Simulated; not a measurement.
# DyCo2Si2, LDA: a self-consistent calculation at fixed positions

Program: an electronic-structure code (development build), plane waves with its own PAW datasets. The cell is a known structure type with other elements put in, at an estimated volume. It was generated, and needn't be a real material.

## Input

Lengths are in Å, energies in eV and positions fractional. Keys for the starting density, mixing and convergence are left out.

```yaml
crystal:
  lattice:
    - [0.0, 4.061245, 0.0]
    - [4.061245, 0.0, 0.0]
    - [2.030623, 2.030623, -4.620637]
  atoms:
    - { symbol: Dy, position: [0.0, 0.0, 0.0], spin: 5, spin_axis: [0.29296, 0.6854, -0.66663] }
    - { symbol: Co, position: [0.75, 0.25, 0.5], spin: 3, spin_axis: [-0.39862, 0.13537, 0.90707] }
    - { symbol: Co, position: [0.25, 0.75, 0.5], spin: 3, spin_axis: [0.29296, 0.6854, -0.66663] }
    - { symbol: Si, position: [0.354, 0.354, 0.292] }
    - { symbol: Si, position: [0.646, 0.646, 0.708] }
kpoints:
  mp_grid: { grid: [5, 5, 4], shift: [0.0, 0.0, 0.0] }
magnetization:
  noncollinear: true
  spin_orbit: false
scf:
  occupations: { method: cold, width: 0.0428 }
hamiltonian:
  pseudopotentials: { kind: paw }
  xc: lda
basis:
  ecutwfc: 420
```

## Result

- Free energy: -21737.0611 eV per cell, -4347.4122 eV per atom (its zero depends on the PAW datasets)
- Energy extrapolated to zero smearing: -21737.0622 eV per cell
- Valence electrons: 62
- k-points at the start of the run: 33
- Spin: spinor wavefunctions
- Total spin moment of the cell: about (1.7, 4.0, -3.8) μB

Electrons near each atom are the smooth valence density's integral over a sphere (radii in Å: Dy 1.40, Co 1.39, Si 1.40). The spheres may overlap, only waves up to 11 Å⁻¹ are summed, and the values aren't ionic charges. The spin moments are the program's own, under a smooth weight round each atom that overlaps its neighbours', so an atom can show some of a neighbour's spin and they needn't add up to the total.

| Atom | Electrons | Spin moment (x, y, z), μB |
|---|---|---|
| Dy 1 | 17.81 | 1.33, 3.17, -3.02 |
| Co 2 | 17.15 | 0.14, 0.34, -0.33 |
| Co 3 | 17.15 | 0.14, 0.34, -0.33 |
| Si 4 | 3.82 | 0.00, 0.01, -0.01 |
| Si 5 | 3.82 | 0.00, 0.01, -0.01 |

Long-wave Fourier components of the smooth valence density, as its integral over the cell times exp(-iG·r), in electrons:

| h k l | d, Å | Re | Im |
|---|---|---|---|
| 0 0 1 | 4.621 | -15.0 | 0.00 |
| 0 1 0 | 3.718 | 12.3 | 0.00 |
| 0 1 1 | 3.718 | 12.3 | 0.00 |
| 1 0 0 | 3.718 | 12.3 | 0.00 |
| 1 0 1 | 3.718 | 12.3 | 0.00 |
| 1 1 1 | 2.872 | -10.7 | 0.00 |
| 1 -1 0 | 2.872 | -10.7 | 0.00 |
| 0 1 2 | 2.454 | 11.6 | 0.00 |
| 0 1 -1 | 2.454 | 11.6 | 0.00 |
| 1 0 2 | 2.454 | 11.6 | 0.00 |
| 1 0 -1 | 2.454 | 11.6 | 0.00 |
| 1 1 2 | 2.439 | 32.6 | 0.00 |
| 1 1 0 | 2.439 | 32.6 | 0.00 |
| 1 -1 1 | 2.439 | 32.6 | 0.00 |

This state isn't known to be the ground state. An open f shell has many self-consistent states, and a run often ends in a higher one.
